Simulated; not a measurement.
# Cl5HfTe4, r2SCAN: a self-consistent calculation at fixed positions

Program: an electronic-structure code (development build), plane waves with its own PAW datasets. The cell is a crystal's, with a point defect. It was generated, and needn't be a real material.

## Input

Lengths are in Å, energies in eV and positions fractional. Keys for the starting density, mixing and convergence are left out.

```yaml
crystal:
  lattice:
    - [6.929888, -0.181488, -0.050492]
    - [0.458402, 6.520296, -0.029257]
    - [1.880427, 1.853738, 7.537406]
  atoms:
    - { symbol: Cl, position: [0.119799, 0.652172, 0.102551] }
    - { symbol: Cl, position: [0.880586, 0.362264, 0.884571] }
    - { symbol: Hf, position: [0.000598, 0.993485, 0.991048] }
    - { symbol: Cl, position: [0.228869, 0.011538, 0.689601] }
    - { symbol: Cl, position: [0.784603, 0.977976, 0.28986] }
    - { symbol: Cl, position: [0.738939, 0.86923, 0.918896] }
    - { symbol: Te, position: [0.492906, 0.407313, 0.278445] }
    - { symbol: Te, position: [0.504844, 0.593778, 0.715863] }
    - { symbol: Te, position: [0.282898, 0.679428, 0.453947] }
    - { symbol: Te, position: [0.725098, 0.330213, 0.541155] }
kpoints:
  mp_grid: { grid: [3, 3, 3], shift: [0.0, 0.0, 0.0] }
magnetization:
  spin_polarized: false
scf:
  occupations: { method: fermi_dirac }
  lower_state_search: "off"
hamiltonian:
  pseudopotentials: { kind: paw }
  xc: r2scan
basis:
  ecutwfc: 500
```

## Result

- Free energy: -49139.7922 eV per cell, -4913.9792 eV per atom (its zero depends on the PAW datasets)
- Energy extrapolated to zero smearing: -49139.7373 eV per cell
- Valence electrons: 125
- k-points at the start of the run: 14
- Spin: not polarised

Electrons near each atom are the smooth valence density's integral over a sphere (radii in Å: Cl 1.28, Hf 1.40, Te 1.40). The spheres may overlap, only waves up to 11 Å⁻¹ are summed, and the values aren't ionic charges.

| Atom | Electrons |
|---|---|
| Cl 1 | 6.27 |
| Cl 2 | 6.22 |
| Hf 3 | 23.91 |
| Cl 4 | 6.22 |
| Cl 5 | 6.23 |
| Cl 6 | 6.30 |
| Te 7 | 13.99 |
| Te 8 | 14.00 |
| Te 9 | 13.99 |
| Te 10 | 13.97 |

Long-wave Fourier components of the smooth valence density, as its integral over the cell times exp(-iG·r), in electrons:

| h k l | d, Å | Re | Im |
|---|---|---|---|
| 0 0 1 | 7.558 | 1.66 | 4.06 |
| 1 0 0 | 6.758 | 0.90 | 6.01 |
| 0 1 0 | 6.339 | -3.93 | 6.61 |
| 1 0 1 | 5.694 | 33.1 | 6.67 |
| 0 1 1 | 5.559 | 29.6 | 7.20 |
| 1 1 1 | 4.652 | 22.6 | 4.57 |
| 1 -1 0 | 4.649 | 18.8 | 2.39 |
| 1 1 0 | 4.599 | 62.1 | 3.03 |
| 1 0 -1 | 4.567 | 39.7 | 3.73 |
| 0 1 -1 | 4.368 | 33.0 | 1.69 |
| 1 -1 -1 | 4.006 | 30.2 | 0.59 |
| 1 -1 1 | 3.915 | 26.1 | 4.05 |
| 0 0 2 | 3.779 | 14.7 | 5.18 |
| 1 0 2 | 3.656 | 32.6 | 4.37 |

This state isn't known to be the ground state.
